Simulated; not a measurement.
# K2Sb2O6Na, a composed functional: a self-consistent calculation at fixed positions

Program: an electronic-structure code (development build), plane waves with its own PAW datasets. The cell is a crystal's, with a point defect. It was generated, and needn't be a real material.

## Input

Lengths are in Å, energies in eV and positions fractional. Keys for the starting density, mixing and convergence are left out.

```yaml
crystal:
  lattice:
    - [2.196773, -5.102253, -0.052337]
    - [2.164106, -2.145815, -4.605588]
    - [4.81457, 5.065222, 0.077816]
  atoms:
    - { symbol: K, position: [0.723034, 0.651994, 0.06965] }
    - { symbol: K, position: [0.283715, 0.359218, 0.937618] }
    - { symbol: Sb, position: [0.329957, 0.836575, 0.477856] }
    - { symbol: Sb, position: [0.679225, 0.158462, 0.512858] }
    - { symbol: O, position: [0.74736, 0.768622, 0.660344] }
    - { symbol: O, position: [0.134073, 0.089174, 0.653536] }
    - { symbol: O, position: [0.438585, 0.467561, 0.665365] }
    - { symbol: O, position: [0.260287, 0.231443, 0.355764] }
    - { symbol: O, position: [0.859851, 0.905651, 0.32907] }
    - { symbol: O, position: [0.568789, 0.531588, 0.343972] }
    - { symbol: Na, position: [0.001187, 0.98864, 0.99007] }
kpoints:
  mp_grid: { grid: [4, 4, 3], shift: [0.0, 0.0, 0.5] }
magnetization:
  spin_polarized: false
scf:
  occupations: { method: methfessel_paxton, width: 0.0152 }
  lower_state_search: "off"
hamiltonian:
  pseudopotentials: { kind: paw }
  xc: { exchange: { pbe: 0.14, rpw86: 0.86 }, correlation: pbe }
basis:
  ecutwfc: 420
```

## Result

- Free energy: -21087.9246 eV per cell, -1917.0841 eV per atom (its zero depends on the PAW datasets)
- Energy extrapolated to zero smearing: -21087.9245 eV per cell
- Valence electrons: 93
- k-points at the start of the run: 26
- Spin: not polarised

Electrons near each atom are the smooth valence density's integral over a sphere (radii in Å: K 1.40, Sb 1.40, O 0.95, Na 1.40). The spheres may overlap, only waves up to 11 Å⁻¹ are summed, and the values aren't ionic charges.

| Atom | Electrons |
|---|---|
| K 1 | 7.94 |
| K 2 | 7.92 |
| Sb 3 | 13.57 |
| Sb 4 | 13.56 |
| O 5 | 5.69 |
| O 6 | 5.68 |
| O 7 | 5.65 |
| O 8 | 5.71 |
| O 9 | 5.67 |
| O 10 | 5.71 |
| Na 11 | 8.24 |

Long-wave Fourier components of the smooth valence density, as its integral over the cell times exp(-iG·r), in electrons:

| h k l | d, Å | Re | Im |
|---|---|---|---|
| 0 0 1 | 6.248 | -22.2 | -0.34 |
| 1 1 0 | 4.669 | 9.63 | 0.99 |
| 1 0 -1 | 4.595 | 12.3 | -0.59 |
| 0 1 0 | 4.588 | 11.0 | 1.14 |
| 1 1 -1 | 4.303 | -8.03 | 0.89 |
| 1 0 0 | 4.244 | -8.14 | 0.67 |
| 0 1 1 | 4.195 | -6.73 | 1.01 |
| 1 1 1 | 3.353 | -11.1 | 2.22 |
| 0 1 -1 | 3.344 | -12.6 | 1.17 |
| 1 0 -2 | 3.325 | -12.4 | -0.84 |
| 0 0 2 | 3.124 | 19.6 | 1.63 |
| 1 1 -2 | 2.970 | 14.7 | -1.46 |
| 1 0 1 | 2.950 | 17.6 | 0.64 |
| 0 1 2 | 2.919 | 16.1 | -0.33 |

This state isn't known to be the ground state.
